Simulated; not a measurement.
# LaFeGe3, PBEsol with spin-orbit coupling: a self-consistent calculation at fixed positions

Program: an electronic-structure code (development build), plane waves with its own PAW datasets. The cell is strained, with displaced atoms. It was generated, and needn't be a real material.

## Input

Lengths are in Å, energies in eV and positions fractional. Keys for the starting density, mixing and convergence are left out.

```yaml
crystal:
  lattice:
    - [-0.016978, 4.43014, 0.01638]
    - [4.311635, -0.016978, -0.0447]
    - [2.198379, 2.187874, -4.950795]
  atoms:
    - { symbol: La, position: [0.966635, 0.01252, 0.980816] }
    - { symbol: Fe, position: [0.619399, 0.639775, 0.664619], spin: 4, spin_axis: [0.3763, 0.3745, -0.84744] }
    - { symbol: Ge, position: [0.464008, 0.455058, 0.12042] }
    - { symbol: Ge, position: [0.8489, 0.239872, 0.490049] }
    - { symbol: Ge, position: [0.287831, 0.761117, 0.443156] }
kpoints:
  mp_grid: { grid: [5, 5, 4], shift: [0.0, 0.0, 0.0] }
magnetization:
  noncollinear: true
  spin_orbit: true
scf:
  occupations: { method: fermi_dirac }
hamiltonian:
  pseudopotentials: { kind: paw_fr }
  xc: pbesol
basis:
  ecutwfc: 420
```

## Result

- Free energy: -23378.3457 eV per cell, -4675.6691 eV per atom (its zero depends on the PAW datasets)
- Energy extrapolated to zero smearing: -23378.2953 eV per cell
- Valence electrons: 69
- k-points at the start of the run: 100
- Spin: spinor wavefunctions, with every site's spin moment under 0.01 μB

Electrons near each atom are the smooth valence density's integral over a sphere (radii in Å: La 1.40, Fe 1.40, Ge 1.40). The spheres may overlap, only waves up to 11 Å⁻¹ are summed, and the values aren't ionic charges.

| Atom | Electrons |
|---|---|
| La 1 | 8.25 |
| Fe 2 | 16.04 |
| Ge 3 | 13.16 |
| Ge 4 | 13.08 |
| Ge 5 | 13.10 |

Long-wave Fourier components of the smooth valence density, as its integral over the cell times exp(-iG·r), in electrons:

| h k l | d, Å | Re | Im |
|---|---|---|---|
| 0 0 1 | 4.936 | -14.3 | -0.15 |
| 1 0 0 | 4.053 | -10.8 | 6.07 |
| 1 0 1 | 4.031 | -13.9 | -3.71 |
| 0 1 1 | 3.981 | -6.59 | -6.73 |
| 0 1 0 | 3.921 | -11.7 | 6.54 |
| 1 -1 0 | 3.101 | 8.12 | 10.1 |
| 1 1 1 | 3.078 | 5.40 | 8.21 |
| 1 0 -1 | 2.651 | 7.66 | -3.73 |
| 1 -1 -1 | 2.650 | 20.1 | -14.0 |
| 0 1 2 | 2.642 | 6.72 | 9.35 |
| 1 0 2 | 2.632 | 18.5 | 13.1 |
| 1 1 2 | 2.623 | 14.9 | -1.09 |
| 1 -1 1 | 2.603 | 18.2 | -0.53 |
| 1 1 0 | 2.600 | 26.0 | -13.1 |

This state isn't known to be the ground state.
